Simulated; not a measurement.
# Bi2Fe2O6, r2SCAN: a self-consistent calculation at fixed positions

Program: an electronic-structure code (development build), plane waves with its own PAW datasets. The cell matches entry 7233675 of the Crystallography Open Database, at 0.987 times its volume per atom.

## Input

Lengths are in Å, energies in eV and positions fractional. Keys for the starting density, mixing and convergence are left out.

```yaml
crystal:
  lattice:
    - [2.77886449, 1.60438508, 4.60582915]
    - [-2.77886449, 1.60438508, 4.60582915]
    - [0.0, -3.2087602, 4.60582915]
  atoms:
    - { symbol: Bi, position: [0.0, 0.0, 0.0] }
    - { symbol: Bi, position: [0.5, 0.5, 0.5] }
    - { symbol: Fe, position: [0.22109, 0.22109, 0.22109] }
    - { symbol: Fe, position: [0.72109, 0.72109, 0.72109] }
    - { symbol: O, position: [0.3983, 0.52383, 0.93489] }
    - { symbol: O, position: [0.93489, 0.3983, 0.52383] }
    - { symbol: O, position: [0.52383, 0.93489, 0.3983] }
    - { symbol: O, position: [0.43489, 0.02383, 0.8983] }
    - { symbol: O, position: [0.02383, 0.8983, 0.43489] }
    - { symbol: O, position: [0.8983, 0.43489, 0.02383] }
kpoints:
  mp_grid: { grid: [4, 4, 4], shift: [0.0, 0.0, 0.0] }
magnetization:
  spin_polarized: true
scf:
  occupations: { method: fermi_dirac }
hamiltonian:
  pseudopotentials: { kind: paw }
  xc: r2scan
basis:
  ecutwfc: 500
```

## Result

- Free energy: -37204.5624 eV per cell, -3720.4562 eV per atom (its zero depends on the PAW datasets)
- Energy extrapolated to zero smearing: -37204.5624 eV per cell
- Valence electrons: 98
- k-points at the start of the run: 36 (the crystal's symmetry wasn't imposed)
- Spin: collinear
- Total spin moment of the cell: about 0.0 μB

Electrons near each atom are the smooth valence density's integral over a sphere (radii in Å: Bi 1.40, Fe 1.40, O 0.95). The spheres may overlap, only waves up to 11 Å⁻¹ are summed, and the values aren't ionic charges. The spin moments are the program's own, from other spheres that don't overlap.

| Atom | Electrons | Spin moment, μB |
|---|---|---|
| Bi 1 | 12.64 | 0.00 |
| Bi 2 | 12.64 | 0.00 |
| Fe 3 | 15.91 | -3.74 |
| Fe 4 | 15.91 | 3.74 |
| O 5 | 5.73 | -0.07 |
| O 6 | 5.73 | -0.07 |
| O 7 | 5.73 | -0.07 |
| O 8 | 5.73 | 0.07 |
| O 9 | 5.73 | 0.07 |
| O 10 | 5.73 | 0.07 |

Long-wave Fourier components of the smooth valence density, as its integral over the cell times exp(-iG·r), in electrons:

| h k l | d, Å | Re | Im |
|---|---|---|---|
| 1 1 0 | 3.949 | -9.97 | -15.7 |
| 0 1 1 | 3.949 | -9.97 | -15.7 |
| 1 0 1 | 3.949 | -9.97 | -15.7 |
| 1 1 2 | 2.806 | 26.3 | 8.30 |
| 2 1 1 | 2.806 | 26.3 | 8.30 |
| 1 2 1 | 2.806 | 26.3 | 8.30 |
| 0 1 -1 | 2.779 | 26.2 | 0.00 |
| 1 0 -1 | 2.779 | 26.2 | 0.00 |
| 1 -1 0 | 2.779 | 26.2 | 0.00 |
| 2 1 0 | 2.379 | 8.67 | -6.82 |
| 1 2 0 | 2.379 | -8.67 | 6.82 |
| 1 0 2 | 2.379 | 8.67 | -6.82 |
| 0 1 2 | 2.379 | -8.67 | 6.82 |
| 0 2 1 | 2.379 | 8.67 | -6.82 |

This state isn't known to be the ground state.
